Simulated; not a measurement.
# NbI2, PBE: a self-consistent calculation at fixed positions

Program: an electronic-structure code (development build), plane waves with its own PAW datasets. The system is an isolated atom, molecule or cluster in a periodic box.

## Input

Lengths are in Å, energies in eV and positions fractional. Keys for the starting density, mixing and convergence are left out.

```yaml
crystal:
  lattice:
    - [12.605585, 0.0, 0.0]
    - [0.0, 11.485131, 0.0]
    - [0.0, 0.0, 10.231943]
  atoms:
    - { symbol: Nb, position: [0.422647563, 0.413425309, 0.57103055] }
    - { symbol: I, position: [0.348194151, 0.617837096, 0.42896945] }
    - { symbol: I, position: [0.651805849, 0.382162904, 0.51788743] }
kpoints:
  mp_grid: { grid: [1, 1, 1], shift: [0.0, 0.0, 0.0] }
magnetization:
  spin_polarized: false
scf:
  occupations: { method: gaussian, width: 0.1349 }
  lower_state_search: "off"
hamiltonian:
  pseudopotentials: { kind: paw }
  xc: pbe
total_charge: 1
basis:
  ecutwfc: 420
```

## Result

- Free energy: -19568.8456 eV per cell, -6522.9485 eV per atom (its zero depends on the PAW datasets)
- Energy extrapolated to zero smearing: -19568.7435 eV per cell
- Valence electrons: 46
- k-points at the start of the run: 1
- Spin: not polarised

Electrons near each atom are the smooth valence density's integral over a sphere (radii in Å: Nb 1.40, I 1.40). The spheres may overlap, only waves up to 11 Å⁻¹ are summed, and the values aren't ionic charges.

| Atom | Electrons |
|---|---|
| Nb 1 | 10.79 |
| I 2 | 14.93 |
| I 3 | 14.92 |

Long-wave Fourier components of the smooth valence density, as its integral over the cell times exp(-iG·r), in electrons:

| h k l | d, Å | Re | Im |
|---|---|---|---|
| 1 0 0 | 12.606 | -29.4 | -5.40 |
| 0 1 0 | 11.485 | -34.0 | -5.96 |
| 0 0 1 | 10.232 | -40.9 | -0.21 |
| 1 1 0 | 8.490 | 36.6 | 9.66 |
| 1 -1 0 | 8.490 | 7.52 | -0.62 |
| 1 0 1 | 7.944 | 21.3 | 2.20 |
| 1 0 -1 | 7.944 | 30.8 | 4.84 |
| 0 1 1 | 7.640 | 38.1 | 5.66 |
| 0 1 -1 | 7.640 | 22.3 | 6.42 |
| 1 1 1 | 6.534 | -34.7 | -10.2 |
| 1 1 -1 | 6.534 | -30.7 | -5.86 |
| 1 -1 1 | 6.534 | 2.00 | 6.82 |
| 1 -1 -1 | 6.534 | -14.6 | -3.10 |
| 2 0 0 | 6.303 | -3.50 | 8.46 |

This state isn't known to be the ground state.
